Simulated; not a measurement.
# Eu2Tl4P4, r2SCAN +U: a self-consistent calculation at fixed positions

Program: an electronic-structure code (development build), plane waves with its own PAW datasets. The cell is a known structure type with other elements put in, at an estimated volume. It was generated, and needn't be a real material.

## Input

Lengths are in Å, energies in eV and positions fractional. Keys for the starting density, mixing and convergence are left out.

```yaml
crystal:
  lattice:
    - [4.14954288, 0.0, 0.0]
    - [-2.07477095, 3.59361415, 0.0]
    - [0.0, 0.0, 17.882192]
  atoms:
    - { symbol: Eu, position: [0.0, 0.0, 0.0], spin: 7.0 }
    - { symbol: Eu, position: [0.0, 0.0, 0.5], spin: -7.0 }
    - { symbol: Tl, position: [0.6667, 0.3333, 0.17155] }
    - { symbol: Tl, position: [0.3334, 0.6667, 0.67155] }
    - { symbol: Tl, position: [0.6667, 0.3333, 0.32845] }
    - { symbol: Tl, position: [0.3333, 0.6666, 0.82845] }
    - { symbol: P, position: [0.3333, 0.6667, 0.10706] }
    - { symbol: P, position: [0.6666, 0.3333, 0.60706] }
    - { symbol: P, position: [0.3333, 0.6667, 0.39294] }
    - { symbol: P, position: [0.6667, 0.3334, 0.89294] }
kpoints:
  mp_grid: { grid: [5, 5, 1], shift: [0.0, 0.0, 0.5] }
magnetization:
  spin_polarized: true
scf:
  occupations: { method: fermi_dirac }
hamiltonian:
  pseudopotentials: { kind: paw }
  xc: r2scan
  hubbard:
    projectors: all-electron-ortho-atomic
    sites: [{ species: Eu, l: f, u: 4.59, j: 0.66 }]
basis:
  ecutwfc: 500
```

## Result

- Free energy: -66435.8697 eV per cell, -6643.5870 eV per atom (its zero depends on the PAW datasets)
- Energy extrapolated to zero smearing: -66435.8680 eV per cell
- Valence electrons: 106
- k-points at the start of the run: 13
- Spin: collinear
- Total spin moment of the cell: about 0.0 μB

Electrons near each atom are the smooth valence density's integral over a sphere (radii in Å: Eu 1.40, Tl 1.40, P 1.39). The spheres may overlap, only waves up to 11 Å⁻¹ are summed, and the values aren't ionic charges. The spin moments are the program's own, from other spheres that don't overlap.

| Atom | Electrons | Spin moment, μB |
|---|---|---|
| Eu 1 | 14.86 | 6.92 |
| Eu 2 | 14.86 | -6.92 |
| Tl 3 | 11.36 | 0.00 |
| Tl 4 | 11.36 | 0.00 |
| Tl 5 | 11.36 | 0.00 |
| Tl 6 | 11.36 | 0.00 |
| P 7 | 4.52 | -0.01 |
| P 8 | 4.52 | 0.01 |
| P 9 | 4.52 | 0.01 |
| P 10 | 4.52 | -0.01 |

Long-wave Fourier components of the smooth valence density, as its integral over the cell times exp(-iG·r), in electrons:

| h k l | d, Å | Re | Im |
|---|---|---|---|
| 0 0 2 | 8.941 | 8.93 | 0.00 |
| 0 0 4 | 4.471 | -0.83 | 0.00 |
| 0 1 0 | 3.594 | 0.90 | 0.00 |
| 1 0 0 | 3.594 | 0.90 | 0.00 |
| 1 -1 0 | 3.594 | 0.90 | 0.00 |
| 0 1 1 | 3.523 | -19.3 | -0.01 |
| 0 1 -1 | 3.523 | 19.3 | 0.00 |
| 1 0 1 | 3.523 | 19.3 | -0.01 |
| 1 0 -1 | 3.523 | -19.3 | 0.00 |
| 1 -1 1 | 3.523 | -19.3 | 0.01 |
| 1 -1 -1 | 3.523 | 19.3 | -0.01 |
| 0 1 2 | 3.334 | 28.8 | 0.00 |
| 0 1 -2 | 3.334 | 28.8 | 0.01 |
| 1 0 2 | 3.334 | 28.8 | 0.00 |

This state isn't known to be the ground state.
